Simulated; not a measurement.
# As4Sc4, r2SCAN: a self-consistent calculation at fixed positions

Program: an electronic-structure code (development build), plane waves with its own PAW datasets. The cell is strained, with displaced atoms. It was generated, and needn't be a real material.

## Input

Lengths are in Å, energies in eV and positions fractional. Keys for the starting density, mixing and convergence are left out.

```yaml
crystal:
  lattice:
    - [-5.318169, -0.011416, -0.119857]
    - [0.119857, 0.046364, 5.277985]
    - [2.73043, 5.231994, 2.745285]
  atoms:
    - { symbol: As, position: [0.755934, 0.301577, 0.496584] }
    - { symbol: As, position: [0.224791, 0.748316, 0.483415] }
    - { symbol: As, position: [0.035363, 0.504252, 0.011819] }
    - { symbol: As, position: [0.510733, 0.012574, 0.001444] }
    - { symbol: Sc, position: [0.979158, 0.998502, 0.988612] }
    - { symbol: Sc, position: [0.498676, 0.452289, 0.017182] }
    - { symbol: Sc, position: [0.756694, 0.725927, 0.508638] }
    - { symbol: Sc, position: [0.25523, 0.292088, 0.466492] }
kpoints:
  mp_grid: { grid: [4, 4, 4], shift: [0.0, 0.5, 0.0] }
magnetization:
  spin_polarized: false
scf:
  occupations: { method: fermi_dirac }
  lower_state_search: "off"
hamiltonian:
  pseudopotentials: { kind: paw }
  xc: r2scan
basis:
  ecutwfc: 500
```

## Result

- Free energy: -28030.7464 eV per cell, -3503.8433 eV per atom (its zero depends on the PAW datasets)
- Energy extrapolated to zero smearing: -28030.7349 eV per cell
- Valence electrons: 104
- k-points at the start of the run: 32
- Spin: not polarised

Electrons near each atom are the smooth valence density's integral over a sphere (radii in Å: As 1.40, Sc 1.40). The spheres may overlap, only waves up to 11 Å⁻¹ are summed, and the values aren't ionic charges.

| Atom | Electrons |
|---|---|
| As 1 | 14.62 |
| As 2 | 14.48 |
| As 3 | 14.61 |
| As 4 | 14.51 |
| Sc 5 | 9.77 |
| Sc 6 | 9.81 |
| Sc 7 | 9.87 |
| Sc 8 | 9.83 |

Long-wave Fourier components of the smooth valence density, as the integral over the cell of the density times exp(-iG·r), in electrons:

| h k l | d, Å | Re | Im |
|---|---|---|---|
| 0 0 1 | 5.202 | 0.16 | -4.43 |
| 1 0 -1 | 4.740 | 0.65 | -1.86 |
| 0 1 1 | 4.737 | 6.69 | -1.26 |
| 1 0 0 | 4.725 | 2.18 | -0.76 |
| 0 1 0 | 4.671 | -7.33 | -2.23 |
| 1 -1 -1 | 3.831 | -0.42 | 4.66 |
| 1 1 0 | 3.661 | -0.48 | 7.06 |
| 1 -1 -2 | 3.108 | -15.4 | -4.16 |
| 1 -1 0 | 3.062 | -15.4 | -3.40 |
| 1 1 1 | 3.008 | -14.1 | 7.92 |
| 1 1 -1 | 2.981 | -15.8 | 7.25 |
| 0 1 2 | 2.921 | -4.22 | 1.41 |
| 1 0 -2 | 2.909 | -2.73 | -1.06 |
| 1 0 1 | 2.900 | -4.95 | -0.73 |

This state isn't known to be the ground state.
